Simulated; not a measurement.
# Sr7F16, r2SCAN: a self-consistent calculation at fixed positions

Program: an electronic-structure code (development build), plane waves with its own PAW datasets. The cell is a crystal's, with a point defect. It was generated, and needn't be a real material.

## Input

Lengths are in Å, energies in eV and positions fractional. Keys for the starting density, mixing and convergence are left out.

```yaml
crystal:
  lattice:
    - [0.0, 5.81368808, 5.81368808]
    - [5.81368808, 0.0, 5.81368808]
    - [5.81368808, 5.81368808, 0.0]
  atoms:
    - { symbol: Sr, position: [0.0, 0.0, 0.5] }
    - { symbol: Sr, position: [0.0, 0.5, 0.0] }
    - { symbol: Sr, position: [0.0, 0.5, 0.5] }
    - { symbol: Sr, position: [0.5, 0.0, 0.0] }
    - { symbol: Sr, position: [0.5, 0.0, 0.5] }
    - { symbol: Sr, position: [0.5, 0.5, 0.0] }
    - { symbol: Sr, position: [0.5, 0.5, 0.5] }
    - { symbol: F, position: [0.12397616, 0.12397616, 0.12397616], spin: 0.125 }
    - { symbol: F, position: [0.12397616, 0.12397616, 0.62807152], spin: 0.125 }
    - { symbol: F, position: [0.12397616, 0.62807152, 0.12397616], spin: 0.125 }
    - { symbol: F, position: [0.125, 0.625, 0.625] }
    - { symbol: F, position: [0.62807152, 0.12397616, 0.12397616], spin: 0.125 }
    - { symbol: F, position: [0.625, 0.125, 0.625] }
    - { symbol: F, position: [0.625, 0.625, 0.125] }
    - { symbol: F, position: [0.625, 0.625, 0.625] }
    - { symbol: F, position: [0.375, 0.375, 0.375] }
    - { symbol: F, position: [0.375, 0.375, 0.875] }
    - { symbol: F, position: [0.375, 0.875, 0.375] }
    - { symbol: F, position: [0.37192848, 0.87602384, 0.87602384], spin: 0.125 }
    - { symbol: F, position: [0.875, 0.375, 0.375] }
    - { symbol: F, position: [0.87602384, 0.37192848, 0.87602384], spin: 0.125 }
    - { symbol: F, position: [0.87602384, 0.87602384, 0.37192848], spin: 0.125 }
    - { symbol: F, position: [0.87602384, 0.87602384, 0.87602384], spin: 0.125 }
kpoints:
  mp_grid: { grid: [3, 3, 3], shift: [0.0, 0.0, 0.0] }
magnetization:
  spin_polarized: true
scf:
  occupations: { method: gaussian, width: 0.0158 }
hamiltonian:
  pseudopotentials: { kind: paw }
  xc: r2scan
basis:
  ecutwfc: 500
total_charge: -1
```

## Result

- Free energy: -37879.8823 eV per cell, -1646.9514 eV per atom (its zero depends on the PAW datasets)
- Energy extrapolated to zero smearing: -37879.8815 eV per cell
- Valence electrons: 183
- k-points at the start of the run: 4
- Spin: collinear
- Total spin moment of the cell: about 1.0 μB

Electrons near each atom are the smooth valence density's integral over a sphere (radii in Å: Sr 1.40, F 0.96). The spheres may overlap, only waves up to 11 Å⁻¹ are summed, and the values aren't ionic charges. The spin moments are the program's own, from other spheres that don't overlap.

| Atom | Electrons | Spin moment, μB |
|---|---|---|
| Sr 1 | 8.04 | 0.00 |
| Sr 2 | 8.04 | 0.00 |
| Sr 3 | 8.04 | 0.00 |
| Sr 4 | 8.04 | 0.00 |
| Sr 5 | 8.04 | 0.00 |
| Sr 6 | 8.04 | 0.00 |
| Sr 7 | 8.04 | 0.00 |
| F 8 | 6.68 | 0.12 |
| F 9 | 6.68 | 0.12 |
| F 10 | 6.68 | 0.12 |
| F 11 | 6.76 | 0.00 |
| F 12 | 6.68 | 0.12 |
| F 13 | 6.76 | 0.00 |
| F 14 | 6.76 | 0.00 |
| F 15 | 6.76 | 0.00 |
| F 16 | 6.76 | 0.00 |
| F 17 | 6.76 | 0.00 |
| F 18 | 6.76 | 0.00 |
| F 19 | 6.68 | 0.12 |
| F 20 | 6.76 | 0.00 |
| F 21 | 6.68 | 0.12 |
| F 22 | 6.68 | 0.12 |
| F 23 | 6.68 | 0.12 |

Long-wave Fourier components of the smooth valence density, as its integral over the cell times exp(-iG·r), in electrons:

| h k l | d, Å | Re | Im |
|---|---|---|---|
| 0 0 1 | 6.713 | -7.53 | 0.00 |
| 0 1 0 | 6.713 | -7.53 | 0.00 |
| 1 0 0 | 6.713 | -7.53 | 0.00 |
| 1 1 1 | 6.713 | -7.53 | 0.00 |
| 0 1 1 | 5.814 | -6.82 | 0.00 |
| 1 0 1 | 5.814 | -6.82 | 0.00 |
| 1 1 0 | 5.814 | -6.82 | 0.00 |
| 0 1 -1 | 4.111 | -6.21 | 0.00 |
| 1 0 -1 | 4.111 | -6.21 | 0.00 |
| 1 1 2 | 4.111 | -6.21 | 0.00 |
| 1 2 1 | 4.111 | -6.21 | 0.00 |
| 1 -1 0 | 4.111 | -6.21 | 0.00 |
| 2 1 1 | 4.111 | -6.21 | 0.00 |
| 0 1 2 | 3.506 | -5.31 | 0.00 |

This state isn't known to be the ground state.
